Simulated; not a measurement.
# RuMo2B2, LDA with spin-orbit coupling: a self-consistent calculation at fixed positions

Program: an electronic-structure code (development build), plane waves with its own PAW datasets. The cell is a known structure type with other elements put in, at an estimated volume. It was generated, and needn't be a real material.

## Input

Lengths are in Å, energies in eV and positions fractional. Keys for the starting density, mixing and convergence are left out.

```yaml
crystal:
  lattice:
    - [0.0, 0.0, 3.27219]
    - [3.637482, -2.340954, 1.636095]
    - [3.637482, 2.340954, -1.636095]
  atoms:
    - { symbol: Ru, position: [0.0, 0.0, 0.0] }
    - { symbol: Mo, position: [0.5, 0.7, 0.7] }
    - { symbol: Mo, position: [0.5, 0.3, 0.3] }
    - { symbol: B, position: [0.8, 0.7, 0.3] }
    - { symbol: B, position: [0.2, 0.3, 0.7] }
kpoints:
  mp_grid: { grid: [7, 5, 5], shift: [0.0, 0.0, 0.0] }
magnetization:
  noncollinear: true
  spin_orbit: true
scf:
  occupations: { method: fermi_dirac }
hamiltonian:
  pseudopotentials: { kind: paw_fr }
  xc: lda
basis:
  ecutwfc: 420
```

## Result

- Free energy: -15749.1527 eV per cell, -3149.8305 eV per atom (its zero depends on the PAW datasets)
- Energy extrapolated to zero smearing: -15749.1078 eV per cell
- Valence electrons: 50
- k-points at the start of the run: 54
- Spin: spinor wavefunctions, with every site's spin moment under 0.01 μB

Electrons near each atom are the smooth valence density's integral over a sphere (radii in Å: Ru 1.40, Mo 1.40, B 1.15). The spheres may overlap, only waves up to 11 Å⁻¹ are summed, and the values aren't ionic charges.

| Atom | Electrons |
|---|---|
| Ru 1 | 15.85 |
| Mo 2 | 12.87 |
| Mo 3 | 12.87 |
| B 4 | 3.20 |
| B 5 | 3.20 |

Long-wave Fourier components of the smooth valence density, as its integral over the cell times exp(-iG·r), in electrons:

| h k l | d, Å | Re | Im |
|---|---|---|---|
| 0 0 1 | 3.937 | 4.61 | 0.00 |
| 0 1 0 | 3.937 | 4.61 | 0.00 |
| 0 1 1 | 3.638 | -0.08 | 0.00 |
| 1 0 -1 | 2.984 | 11.6 | 0.00 |
| 1 1 0 | 2.984 | 11.6 | 0.00 |
| 1 0 0 | 2.682 | -4.16 | 0.00 |
| 1 1 -1 | 2.682 | -4.16 | 0.00 |
| 0 1 -1 | 2.341 | 17.2 | 0.00 |
| 1 0 -2 | 2.159 | 14.8 | 0.00 |
| 1 1 1 | 2.159 | 14.8 | 0.00 |
| 1 2 0 | 2.159 | 14.8 | 0.00 |
| 1 -1 -1 | 2.159 | 14.8 | 0.00 |
| 0 1 2 | 2.153 | 14.0 | 0.00 |
| 0 2 1 | 2.153 | 14.0 | 0.00 |

This state isn't known to be the ground state.
